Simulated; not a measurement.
# F6ZnHf, a composed functional: a self-consistent calculation at fixed positions

Program: an electronic-structure code (development build), plane waves with its own PAW datasets. The cell is a known structure type with other elements put in, at an estimated volume. It was generated, and needn't be a real material.

## Input

Lengths are in Å, energies in eV and positions fractional. Keys for the starting density, mixing and convergence are left out.

```yaml
crystal:
  lattice:
    - [0.0, 4.047098, 4.047098]
    - [4.047098, 0.0, 4.047098]
    - [4.047098, 4.047098, 0.0]
  atoms:
    - { symbol: F, position: [0.24491, 0.24491, 0.75509] }
    - { symbol: F, position: [0.75509, 0.75509, 0.24491] }
    - { symbol: F, position: [0.75509, 0.24491, 0.24491] }
    - { symbol: F, position: [0.24491, 0.75509, 0.75509] }
    - { symbol: F, position: [0.24491, 0.75509, 0.24491] }
    - { symbol: F, position: [0.75509, 0.24491, 0.75509] }
    - { symbol: Zn, position: [0.5, 0.5, 0.5] }
    - { symbol: Hf, position: [0.0, 0.0, 0.0] }
kpoints:
  mp_grid: { grid: [2, 2, 2], shift: [0, 0, 0] }
magnetization:
  spin_polarized: false
scf:
  occupations: { method: gaussian, width: 0.0166 }
hamiltonian:
  pseudopotentials: { kind: paw }
  xc:
    exchange: hjs_pbesol
    correlation: pbesol
    exx: { coeff: 0.321, omega: 0.273 }
basis:
  ecutwfc: 420
```

## Result

The hybrid ran on the mesh above. Its free energy and density were then corrected to a 4×4×4 mesh, by adding the change that a PBEsol run showed between the two meshes.

- Free energy: -23763.7227 eV per cell, -2970.4653 eV per atom (its zero depends on the PAW datasets)
- Valence electrons: 80
- k-points at the start of the run: 3
- Spin: not polarised

Electrons near each atom are the smooth valence density's integral over a sphere (radii in Å: F 0.96, Zn 1.40, Hf 1.40). The spheres may overlap, only waves up to 11 Å⁻¹ are summed, and the values aren't ionic charges.

| Atom | Electrons |
|---|---|
| F 1 | 6.80 |
| F 2 | 6.80 |
| F 3 | 6.80 |
| F 4 | 6.80 |
| F 5 | 6.80 |
| F 6 | 6.80 |
| Zn 7 | 11.24 |
| Hf 8 | 24.55 |

Long-wave Fourier components of the smooth valence density, as the integral over the cell of the density times exp(-iG·r), in electrons:

| h k l | d, Å | Re | Im |
|---|---|---|---|
| 0 0 1 | 4.673 | 12.5 | 0.00 |
| 0 1 0 | 4.673 | 12.5 | 0.00 |
| 1 0 0 | 4.673 | 12.5 | 0.00 |
| 1 1 1 | 4.673 | 12.5 | 0.00 |
| 0 1 1 | 4.047 | 41.9 | 0.00 |
| 1 0 1 | 4.047 | 41.9 | 0.00 |
| 1 1 0 | 4.047 | 41.9 | 0.00 |
| 0 1 -1 | 2.862 | 14.2 | 0.00 |
| 1 0 -1 | 2.862 | 14.2 | 0.00 |
| 1 1 2 | 2.862 | 14.2 | 0.00 |
| 1 2 1 | 2.862 | 14.2 | 0.00 |
| 1 -1 0 | 2.862 | 14.2 | 0.00 |
| 2 1 1 | 2.862 | 14.2 | 0.00 |
| 0 1 2 | 2.441 | 7.08 | 0.00 |

This state isn't known to be the ground state.
